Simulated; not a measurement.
# NaCrS2, PBE: a self-consistent calculation at fixed positions

Program: an electronic-structure code (development build), plane waves with its own PAW datasets. The cell is strained, with displaced atoms. It was generated, and needn't be a real material.

## Input

Lengths are in Å, energies in eV and positions fractional. Keys for the starting density, mixing and convergence are left out.

```yaml
crystal:
  lattice:
    - [3.632273, -0.002073, -0.000516]
    - [-1.817932, 3.145981, 0.0027]
    - [-1.817672, 1.05447, 6.592957]
  atoms:
    - { symbol: Na, position: [0.504544, 0.504311, 0.507117] }
    - { symbol: Cr, position: [0.994044, 0.008923, 0.994436], spin: 3, spin_axis: [1.0, 0.0, 0.0] }
    - { symbol: S, position: [0.2669, 0.727669, 0.79456] }
    - { symbol: S, position: [0.734062, 0.267292, 0.196627] }
kpoints:
  mp_grid: { grid: [6, 6, 3], shift: [0.0, 0.0, 0.5] }
magnetization:
  noncollinear: true
  spin_orbit: false
  spin_spiral: { q: [0.125, 0.0, 0.0] }
scf:
  occupations: { method: fermi_dirac }
hamiltonian:
  pseudopotentials: { kind: paw }
  xc: pbe
basis:
  ecutwfc: 420
```

## Result

- Free energy: -6672.0629 eV per cell, -1668.0157 eV per atom (its zero depends on the PAW datasets)
- Energy extrapolated to zero smearing: -6672.0626 eV per cell
- Valence electrons: 35
- k-points at the start of the run: 56
- Spin: spinor wavefunctions

Electrons near each atom are the smooth valence density's integral over a sphere (radii in Å: Na 1.40, Cr 1.40, S 1.32). The spheres may overlap, only waves up to 11 Å⁻¹ are summed, and the values aren't ionic charges. The spin moments are the program's own, under a smooth weight round each atom that overlaps its neighbours', so an atom can show some of a neighbour's spin and they needn't add up to the total. Each is in the spiral's frame at its atom.

| Atom | Electrons | Spin moment (x, y, z), μB |
|---|---|---|
| Na 1 | 8.28 | 0.00, 0.00, 0.00 |
| Cr 2 | 13.18 | 2.69, 0.00, 0.00 |
| S 3 | 5.39 | 0.00, 0.00, 0.00 |
| S 4 | 5.36 | -0.01, 0.00, 0.00 |

Long-wave Fourier components of the smooth valence density, as the integral over the cell of the density times exp(-iG·r), in electrons:

| h k l | d, Å | Re | Im |
|---|---|---|---|
| 0 0 1 | 6.592 | 7.52 | 0.89 |
| 0 0 2 | 3.296 | 11.6 | -0.21 |
| 1 -1 -1 | 3.108 | 2.34 | 0.29 |
| 1 0 0 | 3.105 | 2.21 | 0.54 |
| 0 1 0 | 3.105 | 2.08 | -0.35 |
| 0 1 1 | 2.998 | 10.7 | -0.92 |
| 1 -1 0 | 2.998 | 10.7 | 0.97 |
| 1 0 -1 | 2.996 | 10.8 | 0.30 |
| 1 -1 -2 | 2.656 | 18.7 | 0.48 |
| 1 0 1 | 2.654 | 18.6 | 0.25 |
| 0 1 -1 | 2.652 | 18.6 | -0.71 |
| 0 1 2 | 2.463 | 0.44 | 0.69 |
| 1 -1 1 | 2.461 | 0.19 | 1.31 |
| 1 0 -2 | 2.461 | 0.34 | -0.53 |

This state isn't known to be the ground state.
